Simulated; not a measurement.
# Na2Be2H6Ni5Ho5, PBE: a self-consistent calculation at fixed positions

Program: an electronic-structure code (development build), plane waves with its own PAW datasets. The cell is a stack of two films. It was generated, and needn't be a real material.

## Input

Lengths are in Å, energies in eV and positions fractional. Keys for the starting density, mixing and convergence are left out.

```yaml
crystal:
  lattice:
    - [3.271311, 0.038397, -0.023912]
    - [-0.038397, -3.29121, 0.002259]
    - [-0.172023, -0.016254, 23.818325]
  atoms:
    - { symbol: Na, position: [0.716563, 0.660218, 0.032202] }
    - { symbol: Na, position: [0.692103, 0.74194, 0.166626] }
    - { symbol: Be, position: [0.29732, 0.137861, 0.10082] }
    - { symbol: Be, position: [0.253914, 0.175909, 0.240882] }
    - { symbol: H, position: [0.273709, 0.192687, 0.029738] }
    - { symbol: H, position: [0.241392, 0.210892, 0.172819] }
    - { symbol: H, position: [0.240093, 0.743365, 0.111269] }
    - { symbol: H, position: [0.213097, 0.72094, 0.238565] }
    - { symbol: H, position: [0.744155, 0.14707, 0.111118] }
    - { symbol: H, position: [0.758982, 0.202753, 0.23911] }
    - { symbol: Ni, position: [0.960355, 0.455353, 0.385418] }
    - { symbol: Ni, position: [0.931435, 0.52504, 0.535651] }
    - { symbol: Ni, position: [0.894333, 0.429779, 0.661232] }
    - { symbol: Ni, position: [0.905809, 0.451726, 0.80151] }
    - { symbol: Ni, position: [0.943644, 0.425907, 0.939908] }
    - { symbol: Ho, position: [0.419061, 0.98093, 0.315902] }
    - { symbol: Ho, position: [0.38548, 0.93991, 0.458211] }
    - { symbol: Ho, position: [0.401884, 0.990637, 0.601602] }
    - { symbol: Ho, position: [0.4342, 0.954915, 0.739272] }
    - { symbol: Ho, position: [0.436863, 0.954869, 0.870855] }
kpoints:
  mp_grid: { grid: [6, 6, 1], shift: [0.0, 0.5, 0.0] }
magnetization:
  spin_polarized: false
scf:
  occupations: { method: fermi_dirac }
  lower_state_search: "off"
hamiltonian:
  pseudopotentials: { kind: paw }
  xc: pbe
basis:
  ecutwfc: 420
```

## Result

- Free energy: -89035.3226 eV per cell, -4451.7661 eV per atom (its zero depends on the PAW datasets)
- Energy extrapolated to zero smearing: -89033.6357 eV per cell
- Valence electrons: 223
- k-points at the start of the run: 18
- Spin: not polarised

Electrons near each atom are the smooth valence density's integral over a sphere (radii in Å: Na 1.40, Be 1.31, H 0.66, Ni 1.38, Ho 1.40). The spheres may overlap, only waves up to 11 Å⁻¹ are summed, and the values aren't ionic charges.

| Atom | Electrons |
|---|---|
| Na 1 | 8.44 |
| Na 2 | 8.62 |
| Be 3 | 2.36 |
| Be 4 | 2.85 |
| H 5 | 0.65 |
| H 6 | 0.70 |
| H 7 | 0.77 |
| H 8 | 0.71 |
| H 9 | 0.73 |
| H 10 | 0.69 |
| Ni 11 | 17.58 |
| Ni 12 | 17.57 |
| Ni 13 | 17.64 |
| Ni 14 | 17.66 |
| Ni 15 | 17.33 |
| Ho 16 | 19.33 |
| Ho 17 | 19.09 |
| Ho 18 | 19.24 |
| Ho 19 | 19.17 |
| Ho 20 | 19.11 |

Long-wave Fourier components of the smooth valence density, as its integral over the cell times exp(-iG·r), in electrons:

| h k l | d, Å | Re | Im |
|---|---|---|---|
| 0 0 1 | 23.816 | -32.3 | 37.8 |
| 0 0 2 | 11.908 | -1.07 | 23.6 |
| 0 0 3 | 7.939 | 2.85 | 3.47 |
| 0 0 4 | 5.954 | -16.6 | -3.80 |
| 0 0 5 | 4.763 | 1.46 | 12.2 |
| 0 0 6 | 3.969 | 3.31 | 7.14 |
| 0 0 7 | 3.402 | -4.66 | -19.6 |
| 0 1 0 | 3.291 | 0.76 | 7.78 |
| 1 0 0 | 3.270 | -2.62 | 5.11 |
| 0 1 1 | 3.260 | -0.09 | -6.49 |
| 0 1 -1 | 3.259 | -19.0 | 7.55 |
| 1 0 -1 | 3.246 | 5.94 | 11.0 |
| 1 0 1 | 3.234 | -4.02 | 23.7 |
| 0 1 2 | 3.173 | -11.8 | 7.50 |

This state isn't known to be the ground state.
